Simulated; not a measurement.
# Ge2Li2O6, PBE: a self-consistent calculation at fixed positions

Program: an electronic-structure code (development build), plane waves with its own PAW datasets. The cell is a known structure type with other elements put in, then strained and with its atoms displaced. It was generated, and needn't be a real material.

## Input

Lengths are in Å, energies in eV and positions fractional. Keys for the starting density, mixing and convergence are left out.

```yaml
crystal:
  lattice:
    - [2.307092, 3.94175, -0.013635]
    - [-2.284681, 3.928811, 0.003843]
    - [-0.024689, -2.62909, 4.519319]
  atoms:
    - { symbol: Ge, position: [0.322773, 0.332776, 0.000874] }
    - { symbol: Ge, position: [0.669831, 0.664096, 0.982504] }
    - { symbol: Li, position: [0.145142, 0.121437, 0.406263] }
    - { symbol: Li, position: [0.86931, 0.855363, 0.580772] }
    - { symbol: O, position: [0.293633, 0.551972, 0.774587] }
    - { symbol: O, position: [0.948231, 0.286638, 0.788283] }
    - { symbol: O, position: [0.539189, 0.933861, 0.778589] }
    - { symbol: O, position: [0.699891, 0.443255, 0.209665] }
    - { symbol: O, position: [0.064878, 0.695769, 0.218781] }
    - { symbol: O, position: [0.449912, 0.056209, 0.211891] }
kpoints:
  mp_grid: { grid: [5, 5, 4], shift: [0.0, 0.5, 0.0] }
magnetization:
  spin_polarized: false
scf:
  occupations: { method: fermi_dirac }
  lower_state_search: "off"
hamiltonian:
  pseudopotentials: { kind: paw }
  xc: pbe
basis:
  ecutwfc: 420
```

## Result

- Free energy: -12398.4368 eV per cell, -1239.8437 eV per atom (its zero depends on the PAW datasets)
- Energy extrapolated to zero smearing: -12398.2725 eV per cell
- Valence electrons: 70
- k-points at the start of the run: 51
- Spin: not polarised

Electrons near each atom are the smooth valence density's integral over a sphere (radii in Å: Ge 1.40, Li 1.40, O 0.95). The spheres may overlap, only waves up to 11 Å⁻¹ are summed, and the values aren't ionic charges.

| Atom | Electrons |
|---|---|
| Ge 1 | 17.04 |
| Ge 2 | 16.87 |
| Li 3 | 3.90 |
| Li 4 | 3.91 |
| O 5 | 5.85 |
| O 6 | 5.99 |
| O 7 | 5.94 |
| O 8 | 5.83 |
| O 9 | 5.93 |
| O 10 | 5.88 |

Long-wave Fourier components of the smooth valence density, as its integral over the cell times exp(-iG·r), in electrons:

| h k l | d, Å | Re | Im |
|---|---|---|---|
| 0 0 1 | 4.516 | 25.4 | 1.16 |
| 1 0 0 | 3.807 | -10.3 | -1.15 |
| 0 1 0 | 3.803 | -10.9 | 0.10 |
| 1 1 -1 | 3.781 | -13.2 | -0.39 |
| 1 0 -1 | 3.441 | -12.5 | 0.48 |
| 0 1 -1 | 3.408 | -12.8 | -0.42 |
| 1 1 0 | 3.399 | -14.3 | -0.78 |
| 0 1 1 | 2.580 | -11.5 | -1.11 |
| 1 1 -2 | 2.570 | -13.0 | 0.88 |
| 1 0 1 | 2.568 | -10.2 | -0.34 |
| 1 -1 0 | 2.296 | 9.02 | 0.26 |
| 2 1 -1 | 2.284 | 9.05 | -0.15 |
| 1 2 -1 | 2.272 | 9.49 | -0.25 |
| 0 0 2 | 2.258 | -1.94 | 1.07 |

This state isn't known to be the ground state.
